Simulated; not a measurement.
# CuO2Cr, r2SCAN: a self-consistent calculation at fixed positions

Program: an electronic-structure code (development build), plane waves with its own PAW datasets. The cell matches entry 8104066 of the Crystallography Open Database, at 1.049 times its volume per atom.

## Input

Lengths are in Å, energies in eV and positions fractional. Keys for the starting density, mixing and convergence are left out.

```yaml
crystal:
  lattice:
    - [1.51065018, 0.8721777, 5.79182488]
    - [-1.51065018, 0.8721777, 5.79182488]
    - [0.0, -1.74434524, 5.79182488]
  atoms:
    - { symbol: Cu, position: [0.0, 0.0, 0.0] }
    - { symbol: O, position: [0.10792, 0.10792, 0.10792] }
    - { symbol: O, position: [0.89208, 0.89208, 0.89208] }
    - { symbol: Cr, position: [0.5, 0.5, 0.5] }
kpoints:
  mp_grid: { grid: [7, 7, 7], shift: [0.0, 0.0, 0.0] }
magnetization:
  spin_polarized: false
scf:
  occupations: { method: fermi_dirac }
  lower_state_search: "off"
hamiltonian:
  pseudopotentials: { kind: paw }
  xc: r2scan
basis:
  ecutwfc: 500
```

## Result

- Free energy: -11150.5119 eV per cell, -2787.6280 eV per atom (its zero depends on the PAW datasets)
- Energy extrapolated to zero smearing: -11150.4188 eV per cell
- Valence electrons: 45
- k-points at the start of the run: 44
- Spin: not polarised

Electrons near each atom are the smooth valence density's integral over a sphere (radii in Å: Cu 1.40, O 0.95, Cr 1.40). The spheres may overlap, only waves up to 11 Å⁻¹ are summed, and the values aren't ionic charges.

| Atom | Electrons |
|---|---|
| Cu 1 | 18.74 |
| O 2 | 5.74 |
| O 3 | 5.74 |
| Cr 4 | 13.86 |

Long-wave Fourier components of the smooth valence density, as its integral over the cell times exp(-iG·r), in electrons:

| h k l | d, Å | Re | Im |
|---|---|---|---|
| 1 1 1 | 5.792 | 0.26 | 0.00 |
| 2 2 2 | 2.896 | 18.1 | 0.00 |
| 0 1 0 | 2.587 | 11.4 | 0.00 |
| 1 0 0 | 2.587 | 11.4 | 0.00 |
| 0 0 1 | 2.587 | 11.4 | 0.00 |
| 1 0 1 | 2.505 | 23.1 | 0.00 |
| 1 1 0 | 2.505 | 23.1 | 0.00 |
| 0 1 1 | 2.505 | 23.1 | 0.00 |
| 2 1 1 | 2.241 | 13.5 | 0.00 |
| 1 2 1 | 2.241 | 13.5 | 0.00 |
| 1 1 2 | 2.241 | 13.5 | 0.00 |
| 2 1 2 | 2.090 | -1.28 | 0.00 |
| 2 2 1 | 2.090 | -1.28 | 0.00 |
| 1 2 2 | 2.090 | -1.28 | 0.00 |

This state isn't known to be the ground state.
